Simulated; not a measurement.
# Ca2H2Bi4, PBE: a self-consistent calculation at fixed positions

Program: an electronic-structure code (development build), plane waves with its own PAW datasets. The cell is a known structure type with other elements put in, then strained and with its atoms displaced. It was generated, and needn't be a real material.

## Input

Lengths are in Å, energies in eV and positions fractional. Keys for the starting density, mixing and convergence are left out.

```yaml
crystal:
  lattice:
    - [4.294751, -0.108344, -0.004193]
    - [-0.108344, 4.224987, 0.035599]
    - [-0.010324, 0.087654, 10.456069]
  atoms:
    - { symbol: Ca, position: [0.00739, 0.488821, 0.729613] }
    - { symbol: Ca, position: [0.495244, 0.999891, 0.279999] }
    - { symbol: H, position: [0.003784, 0.999084, 0.996224] }
    - { symbol: H, position: [0.512865, 0.486413, 2.5e-05] }
    - { symbol: Bi, position: [0.997671, 0.993164, 0.504623] }
    - { symbol: Bi, position: [0.501917, 0.492959, 0.503718] }
    - { symbol: Bi, position: [0.003296, 0.490688, 0.16084] }
    - { symbol: Bi, position: [0.514482, 0.991469, 0.841453] }
kpoints:
  mp_grid: { grid: [4, 4, 2], shift: [0.0, 0.0, 0.5] }
magnetization:
  spin_polarized: false
scf:
  occupations: { method: cold, width: 0.1372 }
  lower_state_search: "off"
hamiltonian:
  pseudopotentials: { kind: paw }
  xc: pbe
basis:
  ecutwfc: 420
```

## Result

- Free energy: -53249.8010 eV per cell, -6656.2251 eV per atom (its zero depends on the PAW datasets)
- Energy extrapolated to zero smearing: -53249.8035 eV per cell
- Valence electrons: 82
- k-points at the start of the run: 16
- Spin: not polarised

Electrons near each atom are the smooth valence density's integral over a sphere (radii in Å: Ca 1.40, H 0.66, Bi 1.40). The spheres may overlap, only waves up to 11 Å⁻¹ are summed, and the values aren't ionic charges.

| Atom | Electrons |
|---|---|
| Ca 1 | 8.54 |
| Ca 2 | 8.54 |
| H 3 | 0.48 |
| H 4 | 0.48 |
| Bi 5 | 13.04 |
| Bi 6 | 13.04 |
| Bi 7 | 12.78 |
| Bi 8 | 12.79 |

Long-wave Fourier components of the smooth valence density, as its integral over the cell times exp(-iG·r), in electrons:

| h k l | d, Å | Re | Im |
|---|---|---|---|
| 0 0 1 | 10.455 | -14.0 | 0.74 |
| 0 0 2 | 5.228 | 0.46 | -0.15 |
| 1 0 0 | 4.291 | 0.04 | 0.54 |
| 0 1 0 | 4.221 | 0.02 | -0.63 |
| 1 0 -1 | 3.971 | 1.16 | 3.73 |
| 1 0 1 | 3.967 | -0.54 | -3.24 |
| 0 1 1 | 3.937 | -0.76 | 3.63 |
| 0 1 -1 | 3.891 | 0.20 | -3.60 |
| 0 0 3 | 3.485 | -28.8 | 1.33 |
| 1 0 -2 | 3.319 | 0.40 | 20.1 |
| 1 0 2 | 3.314 | -1.36 | -19.2 |
| 0 1 2 | 3.311 | -0.55 | 19.9 |
| 0 1 -2 | 3.257 | 1.41 | -18.8 |
| 1 -1 0 | 3.088 | -9.83 | 1.49 |

This state isn't known to be the ground state.
